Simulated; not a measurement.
# Ba2Ti2O6, r2SCAN: a self-consistent calculation at fixed positions

Program: an electronic-structure code (development build), plane waves with its own PAW datasets. The cell matches entry 1542140 of the Crystallography Open Database, at 1.010 times its volume per atom.

## Input

Lengths are in Å, energies in eV and positions fractional. Keys for the starting density, mixing and convergence are left out.

```yaml
crystal:
  lattice:
    - [4.00860868, 0.0, 4.00860868]
    - [0.0, 4.00860868, 0.0]
    - [4.00860868, 0.0, -4.00860868]
  atoms:
    - { symbol: Ba, position: [0.0, 0.0, 0.0] }
    - { symbol: Ba, position: [0.5, 0.0, 0.5] }
    - { symbol: Ti, position: [0.0, 0.5, 0.5] }
    - { symbol: Ti, position: [0.5, 0.5, 0.0] }
    - { symbol: O, position: [0.25, 0.5, 0.75] }
    - { symbol: O, position: [0.75, 0.5, 0.25] }
    - { symbol: O, position: [0.0, 0.0, 0.5] }
    - { symbol: O, position: [0.5, 0.0, 0.0] }
    - { symbol: O, position: [0.25, 0.5, 0.25] }
    - { symbol: O, position: [0.75, 0.5, 0.75] }
kpoints:
  mp_grid: { grid: [3, 5, 3], shift: [0.0, 0.5, 0.0] }
magnetization:
  spin_polarized: false
scf:
  occupations: { method: gaussian, width: 0.0133 }
hamiltonian:
  pseudopotentials: { kind: paw }
  xc: r2scan
basis:
  ecutwfc: 500
```

## Result

- Free energy: -20367.5747 eV per cell, -2036.7575 eV per atom (its zero depends on the PAW datasets)
- Energy extrapolated to zero smearing: -20367.5747 eV per cell
- Valence electrons: 80
- k-points at the start of the run: 9
- Spin: not polarised

Electrons near each atom are the smooth valence density's integral over a sphere (radii in Å: Ba 1.40, Ti 1.40, O 0.95). The spheres may overlap, only waves up to 11 Å⁻¹ are summed, and the values aren't ionic charges.

| Atom | Electrons |
|---|---|
| Ba 1 | 7.44 |
| Ba 2 | 7.44 |
| Ti 3 | 11.59 |
| Ti 4 | 11.59 |
| O 5 | 5.74 |
| O 6 | 5.74 |
| O 7 | 5.74 |
| O 8 | 5.74 |
| O 9 | 5.74 |
| O 10 | 5.74 |

Long-wave Fourier components of the smooth valence density, as its integral over the cell times exp(-iG·r), in electrons:

| h k l | d, Å | Re | Im |
|---|---|---|---|
| 0 1 0 | 4.009 | -17.0 | 0.00 |
| 1 0 1 | 4.009 | -17.0 | 0.00 |
| 1 0 -1 | 4.009 | -17.0 | 0.00 |
| 0 0 2 | 2.834 | 11.0 | 0.00 |
| 1 1 1 | 2.834 | 11.0 | 0.00 |
| 1 1 -1 | 2.834 | 11.0 | 0.00 |
| 1 -1 1 | 2.834 | 11.0 | 0.00 |
| 1 -1 -1 | 2.834 | 11.0 | 0.00 |
| 2 0 0 | 2.834 | 11.0 | 0.00 |
| 0 1 2 | 2.314 | 14.3 | 0.00 |
| 0 1 -2 | 2.314 | 14.3 | 0.00 |
| 2 1 0 | 2.314 | 14.3 | 0.00 |
| 2 -1 0 | 2.314 | 14.3 | 0.00 |
| 0 2 0 | 2.004 | 29.8 | 0.00 |

This state isn't known to be the ground state.
